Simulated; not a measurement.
# Ru4Ge3Lu4, a composed functional: a self-consistent calculation at fixed positions

Program: an electronic-structure code (development build), plane waves with its own PAW datasets. The cell is a crystal's, with a point defect. It was generated, and needn't be a real material.

## Input

Lengths are in Å, energies in eV and positions fractional. Keys for the starting density, mixing and convergence are left out.

```yaml
crystal:
  lattice:
    - [6.913121, -0.069525, 0.136646]
    - [-0.043095, 4.165367, -0.086363]
    - [0.145277, -0.148129, 7.413408]
  atoms:
    - { symbol: Ru, position: [0.187135, 0.283122, 0.566037] }
    - { symbol: Ru, position: [0.329234, 0.741732, 0.024227] }
    - { symbol: Ru, position: [0.673076, 0.282713, 0.946799] }
    - { symbol: Ru, position: [0.835268, 0.705065, 0.481687] }
    - { symbol: Ge, position: [0.787838, 0.282661, 0.643921] }
    - { symbol: Ge, position: [0.292237, 0.171535, 0.88939] }
    - { symbol: Ge, position: [0.148566, 0.749564, 0.387606] }
    - { symbol: Lu, position: [0.517204, 0.206824, 0.274547] }
    - { symbol: Lu, position: [0.036899, 0.767092, 0.792988] }
    - { symbol: Lu, position: [0.999825, 0.193306, 0.189916] }
    - { symbol: Lu, position: [0.474082, 0.814023, 0.684503] }
kpoints:
  mp_grid: { grid: [3, 4, 3], shift: [0.0, 0.0, 0.0] }
magnetization:
  spin_polarized: false
scf:
  occupations: { method: fermi_dirac, width: 0.0115 }
  lower_state_search: "off"
hamiltonian:
  pseudopotentials: { kind: paw }
  xc: { exchange: r2scan, correlation: pbe }
basis:
  ecutwfc: 500
```

## Result

- Free energy: -95433.7988 eV per cell, -8675.7999 eV per atom (its zero depends on the PAW datasets)
- Energy extrapolated to zero smearing: -95433.7976 eV per cell
- Valence electrons: 206
- k-points at the start of the run: 19
- Spin: not polarised

Electrons near each atom are the smooth valence density's integral over a sphere (radii in Å: Ru 1.40, Ge 1.40, Lu 1.40). The spheres may overlap, only waves up to 11 Å⁻¹ are summed, and the values aren't ionic charges.

| Atom | Electrons |
|---|---|
| Ru 1 | 15.37 |
| Ru 2 | 15.54 |
| Ru 3 | 15.14 |
| Ru 4 | 15.53 |
| Ge 5 | 13.58 |
| Ge 6 | 13.97 |
| Ge 7 | 13.54 |
| Lu 8 | 22.81 |
| Lu 9 | 23.18 |
| Lu 10 | 22.89 |
| Lu 11 | 23.11 |

Long-wave Fourier components of the smooth valence density, as its integral over the cell times exp(-iG·r), in electrons:

| h k l | d, Å | Re | Im |
|---|---|---|---|
| 0 0 1 | 7.404 | -5.69 | 16.2 |
| 1 0 0 | 6.908 | 6.47 | -17.6 |
| 1 0 1 | 5.152 | -5.26 | -12.1 |
| 1 0 -1 | 4.956 | -10.8 | -7.11 |
| 0 1 0 | 4.162 | 16.4 | -9.25 |
| 0 0 2 | 3.702 | -21.7 | -2.88 |
| 0 1 -1 | 3.692 | 44.0 | -12.6 |
| 1 -1 0 | 3.596 | -25.7 | -19.1 |
| 0 1 1 | 3.568 | -29.1 | -16.4 |
| 1 1 0 | 3.535 | 12.0 | -1.26 |
| 2 0 0 | 3.454 | 24.1 | -4.34 |
| 1 0 2 | 3.317 | 9.24 | 1.10 |
| 1 -1 1 | 3.307 | -4.49 | -8.68 |
| 1 0 -2 | 3.212 | -9.05 | -2.98 |

This state isn't known to be the ground state.
